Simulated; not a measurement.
# Ge2Hf2O8, PBE: a self-consistent calculation at fixed positions

Program: an electronic-structure code (development build), plane waves with its own PAW datasets. The cell is a slab in vacuum. It was generated, and needn't be a real material.

## Input

Lengths are in Å, energies in eV and positions fractional. Keys for the starting density, mixing and convergence are left out.

```yaml
crystal:
  lattice:
    - [4.683687, 0.0, 0.0]
    - [-2.428482, -8.718409, 0.0]
    - [0.0, 0.0, 19.2774086]
  atoms:
    - { symbol: Ge, position: [0.804058, 0.601379, 0.55906937] }
    - { symbol: Ge, position: [0.606316, 0.2104, 0.52334091] }
    - { symbol: Hf, position: [0.406651, 0.815445, 0.48252812] }
    - { symbol: Hf, position: [0.201454, 0.426348, 0.45174529] }
    - { symbol: O, position: [0.074493, 0.621918, 0.49731266] }
    - { symbol: O, position: [0.461784, 0.266397, 0.45011815] }
    - { symbol: O, position: [0.467706, 0.466817, 0.5495942] }
    - { symbol: O, position: [0.691744, 0.039295, 0.52630699] }
    - { symbol: O, position: [0.550713, 0.631207, 0.44093063] }
    - { symbol: O, position: [0.164163, 0.97549, 0.48881108] }
    - { symbol: O, position: [0.938024, 0.343058, 0.5360099] }
    - { symbol: O, position: [0.714531, 0.775187, 0.55666725] }
kpoints:
  mp_grid: { grid: [4, 2, 1], shift: [0.0, 0.0, 0.0] }
magnetization:
  spin_polarized: false
scf:
  occupations: { method: fermi_dirac, width: 0.1173 }
  lower_state_search: "off"
hamiltonian:
  pseudopotentials: { kind: paw }
  xc: pbe
efield:
  axis: 3
  dipole_correction: true
basis:
  ecutwfc: 420
```

## Result

- Free energy: -44569.4032 eV per cell, -3714.1169 eV per atom (its zero depends on the PAW datasets)
- Energy extrapolated to zero smearing: -44569.3231 eV per cell
- Valence electrons: 128
- k-points at the start of the run: 6
- Spin: not polarised

Electrons near each atom are the smooth valence density's integral over a sphere (radii in Å: Ge 1.40, Hf 1.40, O 0.95). The spheres may overlap, only waves up to 11 Å⁻¹ are summed, and the values aren't ionic charges.

| Atom | Electrons |
|---|---|
| Ge 1 | 14.59 |
| Ge 2 | 14.74 |
| Hf 3 | 24.10 |
| Hf 4 | 24.00 |
| O 5 | 5.87 |
| O 6 | 5.76 |
| O 7 | 5.71 |
| O 8 | 5.65 |
| O 9 | 5.64 |
| O 10 | 5.47 |
| O 11 | 5.79 |
| O 12 | 5.70 |

Long-wave Fourier components of the smooth valence density, as its integral over the cell times exp(-iG·r), in electrons:

| h k l | d, Å | Re | Im |
|---|---|---|---|
| 0 0 1 | 19.277 | -123 | -1.62 |
| 0 0 2 | 9.639 | 108 | 3.17 |
| 0 1 0 | 8.718 | -24.5 | 8.33 |
| 0 1 1 | 7.944 | 20.1 | -5.89 |
| 0 1 -1 | 7.944 | 24.3 | -10.1 |
| 0 1 2 | 6.466 | -12.3 | 3.19 |
| 0 1 -2 | 6.466 | -19.2 | 11.1 |
| 0 0 3 | 6.426 | -85.9 | -4.57 |
| 0 1 3 | 5.173 | 3.10 | -0.77 |
| 0 1 -3 | 5.173 | 9.87 | -11.4 |
| 0 0 4 | 4.819 | 60.9 | 5.73 |
| 1 -1 0 | 4.534 | -13.3 | 14.8 |
| 1 0 0 | 4.512 | -22.6 | -9.40 |
| 1 -1 1 | 4.414 | 23.1 | -13.9 |

This state isn't known to be the ground state.
